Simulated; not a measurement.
# Rb2NaCrF6, a composed functional: a self-consistent calculation at fixed positions

Program: an electronic-structure code (development build), plane waves with its own PAW datasets. The cell is a slab in vacuum. It was generated, and needn't be a real material.

## Input

Lengths are in Å, energies in eV and positions fractional. Keys for the starting density, mixing and convergence are left out.

```yaml
crystal:
  lattice:
    - [5.907722, 0.0, 0.0]
    - [2.964949, -5.098669, 0.0]
    - [0.0, 0.0, 20.63396643]
  atoms:
    - { symbol: Rb, position: [0.554122, 0.54752, 0.58805787] }
    - { symbol: Rb, position: [0.903442, 0.855001, 0.48219531] }
    - { symbol: Na, position: [0.5239, 0.557422, 0.41194213] }
    - { symbol: Cr, position: [0.15717, 0.198727, 0.52434049] }
    - { symbol: F, position: [0.550588, 0.032717, 0.57750341] }
    - { symbol: F, position: [0.037372, 0.529062, 0.57046528] }
    - { symbol: F, position: [0.88312, 0.397745, 0.4740947] }
    - { symbol: F, position: [0.380127, 0.820656, 0.47867585] }
    - { symbol: F, position: [0.345639, 0.413818, 0.47291582] }
    - { symbol: F, position: [0.998952, 0.071568, 0.57104027] }
kpoints:
  mp_grid: { grid: [4, 4, 1], shift: [0.5, 0.5, 0.0] }
magnetization:
  spin_polarized: false
scf:
  occupations: { method: gaussian, width: 0.0572 }
  lower_state_search: "off"
hamiltonian:
  pseudopotentials: { kind: paw }
  xc:
    exchange: { pbe: { weight: 1.0, kappa: 1.213, mu: 0.2173 } }
    correlation: pbe
efield:
  axis: 3
  dipole_correction: true
  amplitude: -0.255
basis:
  ecutwfc: 420
```

## Result

- Free energy: -16271.6074 eV per cell, -1627.1607 eV per atom (its zero depends on the PAW datasets)
- Energy extrapolated to zero smearing: -16271.5649 eV per cell
- Valence electrons: 83
- k-points at the start of the run: 8
- Spin: not polarised

Electrons near each atom are the smooth valence density's integral over a sphere (radii in Å: Rb 1.40, Na 1.40, Cr 1.40, F 0.96). The spheres may overlap, only waves up to 11 Å⁻¹ are summed, and the values aren't ionic charges.

| Atom | Electrons |
|---|---|
| Rb 1 | 7.48 |
| Rb 2 | 7.57 |
| Na 3 | 8.66 |
| Cr 4 | 14.17 |
| F 5 | 6.65 |
| F 6 | 6.70 |
| F 7 | 6.77 |
| F 8 | 6.73 |
| F 9 | 6.70 |
| F 10 | 6.76 |

Long-wave Fourier components of the smooth valence density, as the integral over the cell of the density times exp(-iG·r), in electrons:

| h k l | d, Å | Re | Im |
|---|---|---|---|
| 0 0 1 | 20.634 | -77.0 | 7.30 |
| 0 0 2 | 10.317 | 60.9 | -12.2 |
| 0 0 3 | 6.878 | -39.3 | 13.2 |
| 0 0 4 | 5.159 | 17.9 | -10.1 |
| 1 1 0 | 5.117 | 0.36 | -13.1 |
| 1 0 0 | 5.107 | 0.90 | -7.65 |
| 0 1 0 | 5.099 | -7.93 | -5.59 |
| 1 1 1 | 4.966 | 0.55 | 7.39 |
| 1 1 -1 | 4.966 | 0.75 | 16.9 |
| 1 0 1 | 4.957 | -2.15 | 12.3 |
| 1 0 -1 | 4.957 | -2.46 | 3.83 |
| 0 1 1 | 4.950 | 10.1 | 10.7 |
| 0 1 -1 | 4.950 | 2.99 | 0.93 |
| 1 1 2 | 4.584 | -3.18 | -1.12 |

This state isn't known to be the ground state. Spin polarisation was switched off, and a magnetic state may lie much lower.
